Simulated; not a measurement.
# Eu9Si, r2SCAN: a self-consistent calculation at fixed positions

Program: an electronic-structure code (development build), plane waves with its own PAW datasets. The system is an isolated atom, molecule or cluster in a periodic box.

## Input

Lengths are in Å, energies in eV and positions fractional. Keys for the starting density, mixing and convergence are left out.

```yaml
crystal:
  lattice:
    - [13.764244, 0.0, 0.0]
    - [0.0, 14.118107, 0.0]
    - [0.0, 0.0, 13.525946]
  atoms:
    - { symbol: Eu, position: [0.508272016, 0.555550814, 0.2767003] }
    - { symbol: Eu, position: [0.299359287, 0.51434485, 0.557000401] }
    - { symbol: Eu, position: [0.602472587, 0.347201977, 0.541481236] }
    - { symbol: Si, position: [0.481243849, 0.483504194, 0.457423165] }
    - { symbol: Eu, position: [0.271909819, 0.477436347, 0.289072716] }
    - { symbol: Eu, position: [0.423624781, 0.734905441, 0.468232522] }
    - { symbol: Eu, position: [0.576145895, 0.303086072, 0.276996366] }
    - { symbol: Eu, position: [0.728090181, 0.549195642, 0.436602954] }
    - { symbol: Eu, position: [0.354967976, 0.265094559, 0.553057756] }
    - { symbol: Eu, position: [0.513785519, 0.513841571, 0.7232997] }
kpoints:
  mp_grid: { grid: [1, 1, 1], shift: [0.0, 0.0, 0.0] }
magnetization:
  spin_polarized: false
scf:
  occupations: { method: fermi_dirac }
hamiltonian:
  pseudopotentials: { kind: paw }
  xc: r2scan
basis:
  ecutwfc: 500
```

## Result

- Free energy: -79579.0701 eV per cell, -7957.9070 eV per atom (its zero depends on the PAW datasets)
- Energy extrapolated to zero smearing: -79578.2658 eV per cell
- Valence electrons: 157
- k-points at the start of the run: 1
- Spin: not polarised

Electrons near each atom are the smooth valence density's integral over a sphere (radii in Å: Eu 1.40, Si 1.40). The spheres may overlap, only waves up to 11 Å⁻¹ are summed, and the values aren't ionic charges.

| Atom | Electrons |
|---|---|
| Eu 1 | 14.77 |
| Eu 2 | 14.72 |
| Eu 3 | 14.75 |
| Si 4 | 3.25 |
| Eu 5 | 14.66 |
| Eu 6 | 14.64 |
| Eu 7 | 14.65 |
| Eu 8 | 14.65 |
| Eu 9 | 14.65 |
| Eu 10 | 14.64 |

Long-wave Fourier components of the smooth valence density, as its integral over the cell times exp(-iG·r), in electrons:

| h k l | d, Å | Re | Im |
|---|---|---|---|
| 0 1 0 | 14.118 | -102 | -18.2 |
| 1 0 0 | 13.764 | -98.3 | -16.9 |
| 0 0 1 | 13.526 | -93.7 | -27.3 |
| 1 1 0 | 9.855 | 61.1 | 20.2 |
| 1 -1 0 | 9.855 | 54.2 | -4.16 |
| 0 1 1 | 9.767 | 53.9 | 26.8 |
| 0 1 -1 | 9.767 | 53.9 | -9.57 |
| 1 0 1 | 9.647 | 56.4 | 24.5 |
| 1 0 -1 | 9.647 | 50.5 | -0.48 |
| 1 1 1 | 7.965 | -21.2 | -15.5 |
| 1 1 -1 | 7.965 | -29.2 | 3.21 |
| 1 -1 1 | 7.965 | -21.9 | 6.84 |
| 1 -1 -1 | 7.965 | -27.2 | 3.91 |
| 0 2 0 | 7.059 | 24.6 | 5.12 |

This state isn't known to be the ground state.
